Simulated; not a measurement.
# Sr2SbMnO6, PBE: a self-consistent calculation at fixed positions

Program: an electronic-structure code (development build), plane waves with its own PAW datasets. The cell is strained, with displaced atoms. It was generated, and needn't be a real material.

## Input

Lengths are in Å, energies in eV and positions fractional. Keys for the starting density, mixing and convergence are left out.

```yaml
crystal:
  lattice:
    - [0.04411, 5.612085, -0.048468]
    - [5.668922, 0.04411, 0.088306]
    - [2.792284, 2.863352, -4.058078]
  atoms:
    - { symbol: Sr, position: [0.23782, 0.739008, 0.50043] }
    - { symbol: Sr, position: [0.750627, 0.241851, 0.49688] }
    - { symbol: Sb, position: [0.001844, 0.013153, 0.987121] }
    - { symbol: Mn, position: [0.494119, 0.476438, 0.025478] }
    - { symbol: O, position: [0.775745, 0.7712, 0.465344] }
    - { symbol: O, position: [0.232972, 0.243633, 0.528904] }
    - { symbol: O, position: [0.285748, 0.267784, 0.928377] }
    - { symbol: O, position: [0.281053, 0.797067, 0.940666] }
    - { symbol: O, position: [0.787953, 0.783028, 0.968615] }
    - { symbol: O, position: [0.804959, 0.281535, 0.928081] }
kpoints:
  mp_grid: { grid: [4, 4, 5], shift: [0.5, 0.5, 0.0] }
magnetization:
  spin_polarized: false
scf:
  occupations: { method: fermi_dirac }
  lower_state_search: "off"
hamiltonian:
  pseudopotentials: { kind: paw }
  xc: pbe
basis:
  ecutwfc: 420
```

## Result

- Free energy: -20879.2368 eV per cell, -2087.9237 eV per atom (its zero depends on the PAW datasets)
- Energy extrapolated to zero smearing: -20879.0764 eV per cell
- Valence electrons: 86
- k-points at the start of the run: 40
- Spin: not polarised

Electrons near each atom are the smooth valence density's integral over a sphere (radii in Å: Sr 1.40, Sb 1.40, Mn 1.40, O 0.95). The spheres may overlap, only waves up to 11 Å⁻¹ are summed, and the values aren't ionic charges.

| Atom | Electrons |
|---|---|
| Sr 1 | 8.02 |
| Sr 2 | 8.02 |
| Sb 3 | 14.69 |
| Mn 4 | 14.38 |
| O 5 | 5.69 |
| O 6 | 5.78 |
| O 7 | 5.72 |
| O 8 | 5.70 |
| O 9 | 5.76 |
| O 10 | 5.78 |

Long-wave Fourier components of the smooth valence density, as the integral over the cell of the density times exp(-iG·r), in electrons:

| h k l | d, Å | Re | Im |
|---|---|---|---|
| 0 1 0 | 4.723 | 0.90 | -2.97 |
| 1 0 1 | 4.660 | 1.13 | 2.42 |
| 0 1 1 | 4.585 | 2.90 | 0.58 |
| 1 0 0 | 4.584 | 1.76 | -0.85 |
| 0 0 1 | 4.076 | 19.0 | 6.19 |
| 1 1 1 | 4.019 | 20.6 | -2.13 |
| 1 -1 0 | 3.955 | 20.3 | -0.58 |
| 1 -1 1 | 2.889 | 18.5 | -3.12 |
| 1 1 0 | 2.876 | 17.9 | 1.63 |
| 1 1 2 | 2.848 | 18.5 | 1.01 |
| 0 2 1 | 2.833 | 18.2 | 1.80 |
| 2 0 1 | 2.805 | 18.1 | 2.32 |
| 1 -1 -1 | 2.791 | 18.3 | 0.50 |
| 0 1 -1 | 2.481 | -3.83 | -3.61 |

This state isn't known to be the ground state. Spin polarisation was switched off, and a magnetic state may lie much lower.
